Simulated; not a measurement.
# ErB2Co2, PBE: a self-consistent calculation at fixed positions

Program: an electronic-structure code (development build), plane waves with its own PAW datasets. The cell is a crystal's, with a point defect. It was generated, and needn't be a real material.

## Input

Lengths are in Å, energies in eV and positions fractional. Keys for the starting density, mixing and convergence are left out.

```yaml
crystal:
  lattice:
    - [2.466936, 4.326382, -0.055434]
    - [-2.630365, 4.420738, -0.023226]
    - [-0.019456, -0.027434, 3.114245]
  atoms:
    - { symbol: Er, position: [0.995924, 0.001165, 7.5e-05] }
    - { symbol: B, position: [0.345008, 0.348884, 0.031781] }
    - { symbol: B, position: [0.667743, 0.676556, 0.971503] }
    - { symbol: Co, position: [0.494184, 0.021745, 0.475531] }
    - { symbol: Co, position: [0.994805, 0.517485, 0.516227] }
kpoints:
  mp_grid: { grid: [4, 4, 6], shift: [0.0, 0.5, 0.5] }
magnetization:
  spin_polarized: false
scf:
  occupations: { method: fermi_dirac }
  lower_state_search: "off"
hamiltonian:
  pseudopotentials: { kind: paw }
  xc: pbe
basis:
  ecutwfc: 420
```

## Result

- Free energy: -22649.5325 eV per cell, -4529.9065 eV per atom (its zero depends on the PAW datasets)
- Energy extrapolated to zero smearing: -22649.2149 eV per cell
- Valence electrons: 62
- k-points at the start of the run: 48
- Spin: not polarised

Electrons near each atom are the smooth valence density's integral over a sphere (radii in Å: Er 1.40, B 1.15, Co 1.39). The spheres may overlap, only waves up to 11 Å⁻¹ are summed, and the values aren't ionic charges.

| Atom | Electrons |
|---|---|
| Er 1 | 20.06 |
| B 2 | 2.60 |
| B 3 | 2.61 |
| Co 4 | 17.01 |
| Co 5 | 17.02 |

Long-wave Fourier components of the smooth valence density, as its integral over the cell times exp(-iG·r), in electrons:

| h k l | d, Å | Re | Im |
|---|---|---|---|
| 0 1 0 | 4.475 | 15.5 | -0.34 |
| 1 1 0 | 4.371 | -13.4 | 3.15 |
| 1 0 0 | 4.332 | 15.4 | 0.49 |
| 0 0 1 | 3.114 | -7.84 | -0.71 |
| 1 2 0 | 2.571 | 14.9 | 0.34 |
| 0 1 1 | 2.558 | 11.5 | -2.65 |
| 1 1 -1 | 2.558 | 34.3 | -2.24 |
| 0 1 -1 | 2.553 | 12.9 | 3.19 |
| 1 0 -1 | 2.553 | 12.4 | -2.58 |
| 1 -1 0 | 2.547 | -7.74 | -3.13 |
| 1 1 1 | 2.514 | 34.7 | -1.11 |
| 1 0 1 | 2.505 | 11.4 | 3.35 |
| 2 1 0 | 2.490 | 14.3 | 0.05 |
| 0 2 0 | 2.237 | 31.1 | -5.21 |

This state isn't known to be the ground state.
